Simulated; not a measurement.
# Cl10Mn2, r2SCAN: a self-consistent calculation at fixed positions

Program: an electronic-structure code (development build), plane waves with its own PAW datasets. The cell is a known structure type with other elements put in, then strained and with its atoms displaced. It was generated, and needn't be a real material.

## Input

Lengths are in Å, energies in eV and positions fractional. Keys for the starting density, mixing and convergence are left out.

```yaml
crystal:
  lattice:
    - [3.746026, 5.462882, 0.040103]
    - [3.950326, -5.606341, 0.013567]
    - [2.08955, -0.058804, -7.685814]
  atoms:
    - { symbol: Cl, position: [0.309955, 0.709121, 0.741537] }
    - { symbol: Cl, position: [0.715521, 0.273911, 0.247675] }
    - { symbol: Cl, position: [0.38188, 0.273328, 0.685801] }
    - { symbol: Cl, position: [0.745474, 0.619422, 0.820871] }
    - { symbol: Cl, position: [0.626285, 0.765108, 0.328259] }
    - { symbol: Cl, position: [0.225467, 0.356788, 0.152758] }
    - { symbol: Cl, position: [0.123251, 0.871573, 0.439517] }
    - { symbol: Cl, position: [0.157675, 0.908069, 0.061568] }
    - { symbol: Cl, position: [0.886594, 0.121995, 0.561275] }
    - { symbol: Cl, position: [0.883223, 0.149691, 0.941432] }
    - { symbol: Mn, position: [0.061757, 0.918814, 0.723933], spin: 4.5 }
    - { symbol: Mn, position: [0.94305, 0.117796, 0.249594], spin: 4.5 }
kpoints:
  mp_grid: { grid: [3, 3, 3], shift: [0.5, 0.5, 0.0] }
magnetization:
  spin_polarized: true
scf:
  occupations: { method: gaussian, width: 0.0665 }
hamiltonian:
  pseudopotentials: { kind: paw }
  xc: r2scan
basis:
  ecutwfc: 500
```

## Result

- Free energy: -18649.5620 eV per cell, -1554.1302 eV per atom (its zero depends on the PAW datasets)
- Energy extrapolated to zero smearing: -18649.5486 eV per cell
- Valence electrons: 100
- k-points at the start of the run: 14
- Spin: collinear
- Total spin moment of the cell: about 4.0 μB

Electrons near each atom are the smooth valence density's integral over a sphere (radii in Å: Cl 1.28, Mn 1.40). The spheres may overlap, only waves up to 11 Å⁻¹ are summed, and the values aren't ionic charges. The spin moments are the program's own, from other spheres that don't overlap.

| Atom | Electrons | Spin moment, μB |
|---|---|---|
| Cl 1 | 5.98 | -0.44 |
| Cl 2 | 6.16 | -0.14 |
| Cl 3 | 6.01 | -0.37 |
| Cl 4 | 6.11 | -0.15 |
| Cl 5 | 6.03 | -0.33 |
| Cl 6 | 6.34 | 0.06 |
| Cl 7 | 6.11 | -0.23 |
| Cl 8 | 6.01 | -0.44 |
| Cl 9 | 6.14 | -0.17 |
| Cl 10 | 6.03 | -0.40 |
| Mn 11 | 13.98 | 3.56 |
| Mn 12 | 14.70 | 2.72 |

Long-wave Fourier components of the smooth valence density, as its integral over the cell times exp(-iG·r), in electrons:

| h k l | d, Å | Re | Im |
|---|---|---|---|
| 0 0 1 | 7.700 | -1.59 | 0.50 |
| 0 1 0 | 6.273 | 27.5 | -4.49 |
| 1 0 0 | 6.076 | 29.7 | -1.00 |
| 1 -1 0 | 5.532 | 19.8 | 3.58 |
| 0 1 1 | 5.485 | -22.5 | -5.97 |
| 1 0 1 | 5.333 | 12.7 | -2.51 |
| 1 -1 -1 | 4.504 | -22.3 | -2.33 |
| 1 -1 1 | 4.481 | 19.2 | 5.16 |
| 0 1 -1 | 4.414 | 11.1 | -2.47 |
| 1 0 -1 | 4.354 | -9.67 | 1.27 |
| 0 0 2 | 3.850 | -28.3 | -4.82 |
| 1 1 1 | 3.744 | -9.47 | -1.12 |
| 1 1 0 | 3.719 | 34.3 | -6.16 |
| 0 1 2 | 3.657 | -14.2 | -1.57 |

This state isn't known to be the ground state.
